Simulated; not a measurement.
# Bi4CoS7, revPBE with spin-orbit coupling: a self-consistent calculation at fixed positions

Program: an electronic-structure code (development build), plane waves with its own PAW datasets. The cell is a known structure type with other elements put in, at an estimated volume. It was generated, and needn't be a real material.

## Input

Lengths are in Å, energies in eV and positions fractional. Keys for the starting density, mixing and convergence are left out.

```yaml
crystal:
  lattice:
    - [0.0, 4.036551, 0.0]
    - [6.491182, -2.018275, 0.0]
    - [2.986582, 0.0, -11.648855]
  atoms:
    - { symbol: Bi, position: [0.12117, 0.24234, 0.07517] }
    - { symbol: Bi, position: [0.87883, 0.75766, 0.92483] }
    - { symbol: Bi, position: [0.32044, 0.64088, 0.33851] }
    - { symbol: Bi, position: [0.67956, 0.35912, 0.66149] }
    - { symbol: Co, position: [0.0, 0.0, 0.5] }
    - { symbol: S, position: [0.9703, 0.9406, 0.3067] }
    - { symbol: S, position: [0.0297, 0.0594, 0.6933] }
    - { symbol: S, position: [0.2552, 0.5104, 0.8564] }
    - { symbol: S, position: [0.7448, 0.4896, 0.1436] }
    - { symbol: S, position: [0.3536, 0.7072, 0.5475] }
    - { symbol: S, position: [0.6464, 0.2928, 0.4525] }
    - { symbol: S, position: [0.5, 0.0, 0.0] }
kpoints:
  mp_grid: { grid: [5, 3, 2], shift: [0.5, 0.0, 0.5] }
magnetization:
  noncollinear: true
  spin_orbit: true
scf:
  occupations: { method: fermi_dirac }
hamiltonian:
  pseudopotentials: { kind: paw_fr }
  xc: revpbe
basis:
  ecutwfc: 420
```

## Result

- Free energy: -61261.2085 eV per cell, -5105.1007 eV per atom (its zero depends on the PAW datasets)
- Energy extrapolated to zero smearing: -61261.1141 eV per cell
- Valence electrons: 119
- k-points at the start of the run: 15
- Spin: spinor wavefunctions, with every site's spin moment under 0.01 μB

Electrons near each atom are the smooth valence density's integral over a sphere (radii in Å: Bi 1.40, Co 1.39, S 1.32). The spheres may overlap, only waves up to 11 Å⁻¹ are summed, and the values aren't ionic charges.

| Atom | Electrons |
|---|---|
| Bi 1 | 12.66 |
| Bi 2 | 12.66 |
| Bi 3 | 12.65 |
| Bi 4 | 12.65 |
| Co 5 | 16.10 |
| S 6 | 5.23 |
| S 7 | 5.23 |
| S 8 | 5.21 |
| S 9 | 5.21 |
| S 10 | 5.17 |
| S 11 | 5.17 |
| S 12 | 5.25 |

Long-wave Fourier components of the smooth valence density, as its integral over the cell times exp(-iG·r), in electrons:

| h k l | d, Å | Re | Im |
|---|---|---|---|
| 0 0 1 | 11.649 | -8.37 | 0.00 |
| 0 1 0 | 6.288 | 2.69 | 0.00 |
| 0 1 1 | 6.216 | -2.96 | 0.00 |
| 0 0 2 | 5.824 | 22.3 | 0.00 |
| 0 1 -1 | 5.035 | -12.8 | 0.00 |
| 0 1 2 | 4.926 | -11.6 | 0.00 |
| 0 0 3 | 3.883 | 7.40 | 0.00 |
| 1 0 0 | 3.843 | 18.5 | 0.00 |
| 1 -1 0 | 3.843 | 18.5 | 0.00 |
| 0 1 -2 | 3.825 | 46.0 | 0.00 |
| 0 1 3 | 3.746 | -32.8 | 0.00 |
| 1 -1 -1 | 3.735 | -11.4 | 0.00 |
| 1 0 1 | 3.735 | -11.4 | 0.00 |
| 1 0 -1 | 3.570 | 12.4 | 0.00 |

A later search on this cell and these settings reached a state 43 meV per atom lower, so the state above isn't the ground state.
